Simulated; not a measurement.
# Cd2Pr2, PBE +U: a self-consistent calculation at fixed positions

Program: an electronic-structure code (development build), plane waves with its own PAW datasets. The cell matches entry 9008812 of the Crystallography Open Database, at 0.966 times its volume per atom.

## Input

Lengths are in Å, energies in eV and positions fractional. Keys for the starting density, mixing and convergence are left out.

```yaml
crystal:
  lattice:
    - [3.77587076, 0.0, 0.0]
    - [0.0, 3.77587076, 0.0]
    - [0.0, 0.0, 7.55174152]
  atoms:
    - { symbol: Cd, position: [0.0, 0.0, 0.0] }
    - { symbol: Cd, position: [0.0, 0.0, 0.5] }
    - { symbol: Pr, position: [0.5, 0.5, 0.25], spin: 2.0 }
    - { symbol: Pr, position: [0.5, 0.5, 0.75], spin: 2.0 }
kpoints:
  mp_grid: { grid: [5, 5, 3], shift: [0.5, 0.5, 0.5] }
magnetization:
  spin_polarized: true
scf:
  occupations: { method: fermi_dirac }
  lower_state_search: full
hamiltonian:
  pseudopotentials: { kind: paw }
  xc: pbe
  hubbard: { projectors: atomic, sites: [{ species: Pr, l: f, u_eff: 5.12 }] }
basis:
  ecutwfc: 420
```

## Result

- Free energy: -30377.8118 eV per cell, -7594.4529 eV per atom (its zero depends on the PAW datasets)
- Energy extrapolated to zero smearing: -30377.7572 eV per cell
- Valence electrons: 66
- k-points at the start of the run: 38 (the crystal's symmetry wasn't imposed)
- Spin: collinear
- Total spin moment of the cell: about 5.3 μB

Electrons near each atom are the smooth valence density's integral over a sphere (radii in Å: Cd 1.40, Pr 1.40). The spheres may overlap, only waves up to 11 Å⁻¹ are summed, and the values aren't ionic charges. The spin moments are the program's own, from other spheres that don't overlap.

| Atom | Electrons | Spin moment, μB |
|---|---|---|
| Cd 1 | 18.85 | 0.04 |
| Cd 2 | 18.85 | 0.04 |
| Pr 3 | 10.40 | 2.25 |
| Pr 4 | 10.40 | 2.25 |

Long-wave Fourier components of the smooth valence density, as its integral over the cell times exp(-iG·r), in electrons:

| h k l | d, Å | Re | Im |
|---|---|---|---|
| 0 0 2 | 3.776 | 16.1 | 0.00 |
| 0 1 0 | 3.776 | 16.1 | 0.00 |
| 1 0 0 | 3.776 | 16.1 | 0.00 |
| 0 1 2 | 2.670 | 33.8 | 0.00 |
| 0 1 -2 | 2.670 | 33.8 | 0.00 |
| 1 0 2 | 2.670 | 33.8 | 0.00 |
| 1 0 -2 | 2.670 | 33.8 | 0.00 |
| 1 1 0 | 2.670 | 33.8 | 0.00 |
| 1 -1 0 | 2.670 | 33.8 | 0.00 |
| 1 1 2 | 2.180 | 14.1 | 0.00 |
| 1 1 -2 | 2.180 | 14.1 | 0.00 |
| 1 -1 2 | 2.180 | 14.1 | 0.00 |
| 1 -1 -2 | 2.180 | 14.1 | 0.00 |
| 0 0 4 | 1.888 | 21.3 | 0.00 |

This state isn't known to be the ground state. An open f shell has many self-consistent states, and a run often ends in a higher one.
